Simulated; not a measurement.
# ThAu2In, PBE with spin-orbit coupling: a self-consistent calculation at fixed positions

Program: an electronic-structure code (development build), plane waves with its own PAW datasets. The cell is strained, with displaced atoms. It was generated, and needn't be a real material.

## Input

Lengths are in Å, energies in eV and positions fractional. Keys for the starting density, mixing and convergence are left out.

```yaml
crystal:
  lattice:
    - [0.018886, 3.477601, 3.511545]
    - [3.504373, -0.018532, 3.548963]
    - [3.473877, 3.484523, 0.011964]
  atoms:
    - { symbol: Th, position: [0.543667, 0.468035, 0.508934] }
    - { symbol: Au, position: [0.261545, 0.249826, 0.282343] }
    - { symbol: Au, position: [0.672826, 0.769649, 0.821953] }
    - { symbol: In, position: [0.984363, 0.987716, 0.985639] }
kpoints:
  mp_grid: { grid: [5, 5, 5], shift: [0.5, 0.0, 0.0] }
magnetization:
  noncollinear: true
  spin_orbit: true
scf:
  occupations: { method: gaussian, width: 0.2179 }
hamiltonian:
  pseudopotentials: { kind: paw_fr }
  xc: pbe
basis:
  ecutwfc: 420
```

## Result

- Free energy: -45282.1864 eV per cell, -11320.5466 eV per atom (its zero depends on the PAW datasets)
- Energy extrapolated to zero smearing: -45282.1604 eV per cell
- Valence electrons: 63
- k-points at the start of the run: 63
- Spin: spinor wavefunctions, with every site's spin moment under 0.01 μB

Electrons near each atom are the smooth valence density's integral over a sphere (radii in Å: Th 1.40, Au 1.40, In 1.40). The spheres may overlap, only waves up to 11 Å⁻¹ are summed, and the values aren't ionic charges.

| Atom | Electrons |
|---|---|
| Th 1 | 8.65 |
| Au 2 | 18.01 |
| Au 3 | 18.05 |
| In 4 | 11.58 |

Long-wave Fourier components of the smooth valence density, as its integral over the cell times exp(-iG·r), in electrons:

| h k l | d, Å | Re | Im |
|---|---|---|---|
| 0 1 0 | 4.072 | 5.08 | -0.65 |
| 1 1 1 | 4.044 | 5.53 | 2.79 |
| 0 0 1 | 4.025 | 6.56 | 0.02 |
| 1 0 0 | 4.015 | -4.28 | 0.99 |
| 1 1 0 | 3.524 | -12.1 | -2.65 |
| 1 0 1 | 3.490 | -12.8 | 3.10 |
| 0 1 1 | 3.479 | -10.6 | 12.0 |
| 1 2 1 | 2.494 | 27.0 | -2.40 |
| 0 1 -1 | 2.489 | 27.0 | 5.57 |
| 2 1 1 | 2.471 | 25.7 | 1.71 |
| 1 -1 0 | 2.468 | 25.6 | 3.82 |
| 1 1 2 | 2.460 | 24.5 | -7.55 |
| 1 0 -1 | 2.459 | 23.4 | 8.43 |
| 1 2 0 | 2.134 | 6.04 | 1.33 |

This state isn't known to be the ground state.
